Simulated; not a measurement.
# P4Cu2Y2, r2SCAN: a self-consistent calculation at fixed positions

Program: an electronic-structure code (development build), plane waves with its own PAW datasets. The cell matches entry 1531280 of the Crystallography Open Database, at 1.040 times its volume per atom.

## Input

Lengths are in Å, energies in eV and positions fractional. Keys for the starting density, mixing and convergence are left out.

```yaml
crystal:
  lattice:
    - [2.679604, 2.708532, 0.0]
    - [2.679604, -2.708532, 0.0]
    - [0.0, 0.0, -9.820574]
  atoms:
    - { symbol: P, position: [0.25, 0.25, 0.0] }
    - { symbol: P, position: [0.75, 0.75, 0.0] }
    - { symbol: Cu, position: [0.25, 0.25, 0.5] }
    - { symbol: Cu, position: [0.75, 0.75, 0.5] }
    - { symbol: "Y", position: [0.25, 0.75, 0.76584] }
    - { symbol: "Y", position: [0.75, 0.25, 0.23416] }
    - { symbol: P, position: [0.25, 0.75, 0.3414] }
    - { symbol: P, position: [0.75, 0.25, 0.6586] }
kpoints:
  mp_grid: { grid: [5, 5, 2], shift: [0.0, 0.0, 0.5] }
magnetization:
  spin_polarized: false
scf:
  occupations: { method: fermi_dirac, width: 0.0325 }
  lower_state_search: "off"
hamiltonian:
  pseudopotentials: { kind: paw }
  xc: r2scan
basis:
  ecutwfc: 500
```

## Result

- Free energy: -24026.2339 eV per cell, -3003.2792 eV per atom (its zero depends on the PAW datasets)
- Energy extrapolated to zero smearing: -24026.2264 eV per cell
- Valence electrons: 80
- k-points at the start of the run: 9
- Spin: not polarised

Electrons near each atom are the smooth valence density's integral over a sphere (radii in Å: P 1.39, Cu 1.40, Y 1.40). The spheres may overlap, only waves up to 11 Å⁻¹ are summed, and the values aren't ionic charges.

| Atom | Electrons |
|---|---|
| P 1 | 4.37 |
| P 2 | 4.37 |
| Cu 3 | 18.77 |
| Cu 4 | 18.77 |
| Y 5 | 8.85 |
| Y 6 | 8.85 |
| P 7 | 4.71 |
| P 8 | 4.71 |

Long-wave Fourier components of the smooth valence density, as its integral over the cell times exp(-iG·r), in electrons:

| h k l | d, Å | Re | Im |
|---|---|---|---|
| 0 0 1 | 9.821 | -30.7 | 0.00 |
| 0 0 2 | 4.910 | 22.4 | 0.00 |
| 0 1 1 | 3.552 | -8.17 | 0.00 |
| 0 1 -1 | 3.552 | 8.17 | 0.00 |
| 1 0 1 | 3.552 | 8.17 | 0.00 |
| 1 0 -1 | 3.552 | -8.17 | 0.00 |
| 0 0 3 | 3.273 | -25.3 | 0.00 |
| 0 1 2 | 3.010 | -5.38 | 0.00 |
| 0 1 -2 | 3.010 | 5.38 | 0.00 |
| 1 0 2 | 3.010 | 5.38 | 0.00 |
| 1 0 -2 | 3.010 | -5.38 | 0.00 |
| 1 -1 0 | 2.708 | 18.6 | 0.00 |
| 1 1 0 | 2.680 | -18.6 | 0.00 |
| 1 -1 1 | 2.611 | -24.3 | 0.00 |

This state isn't known to be the ground state.
